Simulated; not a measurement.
# Sb2Se6Pb2, PBE: a self-consistent calculation at fixed positions

Program: an electronic-structure code (development build), plane waves with its own PAW datasets. The cell is a known structure type with other elements put in, then strained and with its atoms displaced. It was generated, and needn't be a real material.

## Input

Lengths are in Å, energies in eV and positions fractional. Keys for the starting density, mixing and convergence are left out.

```yaml
crystal:
  lattice:
    - [4.223037, -0.003432, 0.026551]
    - [2.116966, -6.624826, -0.063501]
    - [-0.061189, -0.111469, -9.176293]
  atoms:
    - { symbol: Sb, position: [0.72358, 0.508649, 0.751274] }
    - { symbol: Sb, position: [0.226925, 0.506256, 0.244902] }
    - { symbol: Se, position: [0.074155, 0.839664, 0.756674] }
    - { symbol: Se, position: [0.897449, 0.191523, 0.247271] }
    - { symbol: Pb, position: [0.020067, 0.014433, 0.996649] }
    - { symbol: Pb, position: [0.015576, 0.989666, 0.500922] }
    - { symbol: Se, position: [0.361269, 0.292959, 0.947505] }
    - { symbol: Se, position: [0.636785, 0.723235, 0.435678] }
    - { symbol: Se, position: [0.621351, 0.698545, 0.050268] }
    - { symbol: Se, position: [0.363207, 0.284083, 0.56526] }
kpoints:
  mp_grid: { grid: [5, 3, 2], shift: [0.0, 0.0, 0.0] }
magnetization:
  spin_polarized: false
scf:
  occupations: { method: fermi_dirac }
  lower_state_search: "off"
hamiltonian:
  pseudopotentials: { kind: paw }
  xc: pbe
basis:
  ecutwfc: 420
```

## Result

- Free energy: -69596.1188 eV per cell, -6959.6119 eV per atom (its zero depends on the PAW datasets)
- Energy extrapolated to zero smearing: -69596.0619 eV per cell
- Valence electrons: 154
- k-points at the start of the run: 16
- Spin: not polarised

Electrons near each atom are the smooth valence density's integral over a sphere (radii in Å: Sb 1.40, Se 1.40, Pb 1.40). The spheres may overlap, only waves up to 11 Å⁻¹ are summed, and the values aren't ionic charges.

| Atom | Electrons |
|---|---|
| Sb 1 | 12.75 |
| Sb 2 | 12.76 |
| Se 3 | 15.12 |
| Se 4 | 15.03 |
| Pb 5 | 12.12 |
| Pb 6 | 12.07 |
| Se 7 | 14.92 |
| Se 8 | 14.94 |
| Se 9 | 14.91 |
| Se 10 | 14.89 |

Long-wave Fourier components of the smooth valence density, as its integral over the cell times exp(-iG·r), in electrons:

| h k l | d, Å | Re | Im |
|---|---|---|---|
| 0 0 1 | 9.174 | 2.34 | 0.63 |
| 0 1 0 | 6.622 | -3.29 | -0.48 |
| 0 1 1 | 5.431 | -8.65 | 0.96 |
| 0 1 -1 | 5.310 | 2.65 | -4.34 |
| 0 0 2 | 4.587 | 10.8 | 0.59 |
| 1 1 0 | 4.025 | 12.0 | -3.20 |
| 1 0 0 | 4.021 | 6.04 | -1.18 |
| 0 1 2 | 3.813 | 14.1 | 2.05 |
| 0 1 -2 | 3.729 | 23.0 | -1.73 |
| 1 0 -1 | 3.710 | -6.32 | 0.16 |
| 1 1 -1 | 3.693 | 9.66 | -4.55 |
| 1 1 1 | 3.679 | -4.01 | -0.48 |
| 1 0 1 | 3.657 | 5.24 | -3.03 |
| 0 2 0 | 3.311 | -19.0 | 0.47 |

This state isn't known to be the ground state.
